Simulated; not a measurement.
# NH3, r2SCAN: a self-consistent calculation at fixed positions

Program: an electronic-structure code (development build), plane waves with its own PAW datasets. The system is an isolated atom, molecule or cluster in a periodic box.

## Input

Lengths are in Å, energies in eV and positions fractional. Keys for the starting density, mixing and convergence are left out.

```yaml
crystal:
  lattice:
    - [10.928405, 0.0, 0.0]
    - [0.0, 11.408759, 0.0]
    - [0.0, 0.0, 11.543239]
  atoms:
    - { symbol: "N", position: [0.478376753, 0.504058572, 0.493013497] }
    - { symbol: H, position: [0.538579193, 0.441993152, 0.524176017] }
    - { symbol: H, position: [0.528838001, 0.549754044, 0.436843878] }
    - { symbol: H, position: [0.461420807, 0.558006848, 0.563156122] }
kpoints:
  mp_grid: { grid: [1, 1, 1], shift: [0.0, 0.0, 0.0] }
magnetization:
  spin_polarized: false
scf:
  occupations: { method: fermi_dirac }
  lower_state_search: "off"
hamiltonian:
  pseudopotentials: { kind: paw }
  xc: r2scan
basis:
  ecutwfc: 500
```

## Result

- Free energy: -433.6283 eV per cell, -108.4071 eV per atom (its zero depends on the PAW datasets)
- Energy extrapolated to zero smearing: -433.6283 eV per cell
- Valence electrons: 8
- k-points at the start of the run: 1
- Spin: not polarised

Electrons near each atom are the smooth valence density's integral over a sphere (radii in Å: N 1.02, H 0.66). The spheres may overlap, only waves up to 11 Å⁻¹ are summed, and the values aren't ionic charges.

| Atom | Electrons |
|---|---|
| N 1 | 5.44 |
| H 2 | 0.94 |
| H 3 | 1.00 |
| H 4 | 0.94 |

Long-wave Fourier components of the smooth valence density, as its integral over the cell times exp(-iG·r), in electrons:

| h k l | d, Å | Re | Im |
|---|---|---|---|
| 0 0 1 | 11.543 | -7.62 | -0.14 |
| 0 1 0 | 11.409 | -7.62 | 0.36 |
| 1 0 0 | 10.928 | -7.60 | -0.63 |
| 0 1 1 | 8.114 | 7.29 | -0.18 |
| 0 1 -1 | 8.114 | 7.25 | -0.46 |
| 1 0 1 | 7.936 | 7.27 | 0.73 |
| 1 0 -1 | 7.936 | 7.22 | 0.47 |
| 1 1 0 | 7.892 | 7.30 | 0.27 |
| 1 -1 0 | 7.892 | 7.16 | 0.95 |
| 1 1 1 | 6.515 | -7.02 | -0.37 |
| 1 1 -1 | 6.515 | -6.93 | -0.19 |
| 1 -1 1 | 6.515 | -6.84 | -1.07 |
| 1 -1 -1 | 6.515 | -6.83 | -0.71 |
| 0 0 2 | 5.772 | 6.63 | 0.24 |

This state isn't known to be the ground state.
